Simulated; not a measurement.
# Cl10Pa2, a composed functional: a self-consistent calculation at fixed positions

Program: an electronic-structure code (development build), plane waves with its own PAW datasets. The cell is strained, with displaced atoms. It was generated, and needn't be a real material.

## Input

Lengths are in Å, energies in eV and positions fractional. Keys for the starting density, mixing and convergence are left out.

```yaml
crystal:
  lattice:
    - [3.905229, 5.71491, -0.002155]
    - [3.961149, -5.754177, -0.070996]
    - [2.265163, -0.059823, -8.294137]
  atoms:
    - { symbol: Cl, position: [0.290581, 0.662768, 0.760675] }
    - { symbol: Cl, position: [0.701476, 0.282679, 0.274473] }
    - { symbol: Cl, position: [0.362902, 0.256822, 0.680489] }
    - { symbol: Cl, position: [0.722208, 0.567646, 0.843934] }
    - { symbol: Cl, position: [0.607305, 0.74434, 0.329458] }
    - { symbol: Cl, position: [0.267276, 0.347992, 0.222477] }
    - { symbol: Cl, position: [0.117525, 0.864488, 0.471081] }
    - { symbol: Cl, position: [0.079026, 0.866685, 0.066529] }
    - { symbol: Cl, position: [0.817756, 0.010281, 0.550483] }
    - { symbol: Cl, position: [0.821269, 0.092909, 0.910525] }
    - { symbol: Pa, position: [0.073479, 0.855952, 0.796836] }
    - { symbol: Pa, position: [0.928393, 0.079114, 0.278438] }
kpoints:
  mp_grid: { grid: [3, 3, 2], shift: [0.0, 0.5, 0.5] }
magnetization:
  spin_polarized: false
scf:
  occupations: { method: fermi_dirac }
  lower_state_search: "off"
hamiltonian:
  pseudopotentials: { kind: paw }
  xc: { exchange: r2scan, correlation: pbesol }
basis:
  ecutwfc: 500
```

## Result

- Free energy: -38234.2235 eV per cell, -3186.1853 eV per atom (its zero depends on the PAW datasets)
- Energy extrapolated to zero smearing: -38234.2235 eV per cell
- Valence electrons: 96
- k-points at the start of the run: 9
- Spin: not polarised

Electrons near each atom are the smooth valence density's integral over a sphere (radii in Å: Cl 1.28, Pa 1.40). The spheres may overlap, only waves up to 11 Å⁻¹ are summed, and the values aren't ionic charges.

| Atom | Electrons |
|---|---|
| Cl 1 | 6.32 |
| Cl 2 | 6.29 |
| Cl 3 | 6.20 |
| Cl 4 | 6.27 |
| Cl 5 | 6.27 |
| Cl 6 | 6.36 |
| Cl 7 | 6.30 |
| Cl 8 | 6.44 |
| Cl 9 | 6.48 |
| Cl 10 | 6.18 |
| Pa 11 | 9.74 |
| Pa 12 | 9.92 |

Long-wave Fourier components of the smooth valence density, as its integral over the cell times exp(-iG·r), in electrons:

| h k l | d, Å | Re | Im |
|---|---|---|---|
| 0 0 1 | 8.272 | -1.63 | 0.67 |
| 0 1 0 | 6.336 | 19.9 | 4.95 |
| 1 0 0 | 6.299 | 18.5 | 3.14 |
| 1 -1 0 | 5.734 | 17.3 | -1.55 |
| 0 1 1 | 5.719 | -18.4 | -1.86 |
| 1 0 1 | 5.646 | 13.9 | -0.29 |
| 1 -1 -1 | 4.739 | -15.0 | -1.18 |
| 1 -1 1 | 4.687 | 10.9 | -8.59 |
| 1 0 -1 | 4.552 | -4.27 | 0.47 |
| 0 1 -1 | 4.542 | 7.38 | 4.23 |
| 0 0 2 | 4.136 | -20.3 | 11.7 |
| 0 1 2 | 3.908 | 1.09 | 7.22 |
| 1 0 2 | 3.870 | -8.00 | 6.67 |
| 1 1 1 | 3.862 | -2.74 | -0.50 |

This state isn't known to be the ground state.
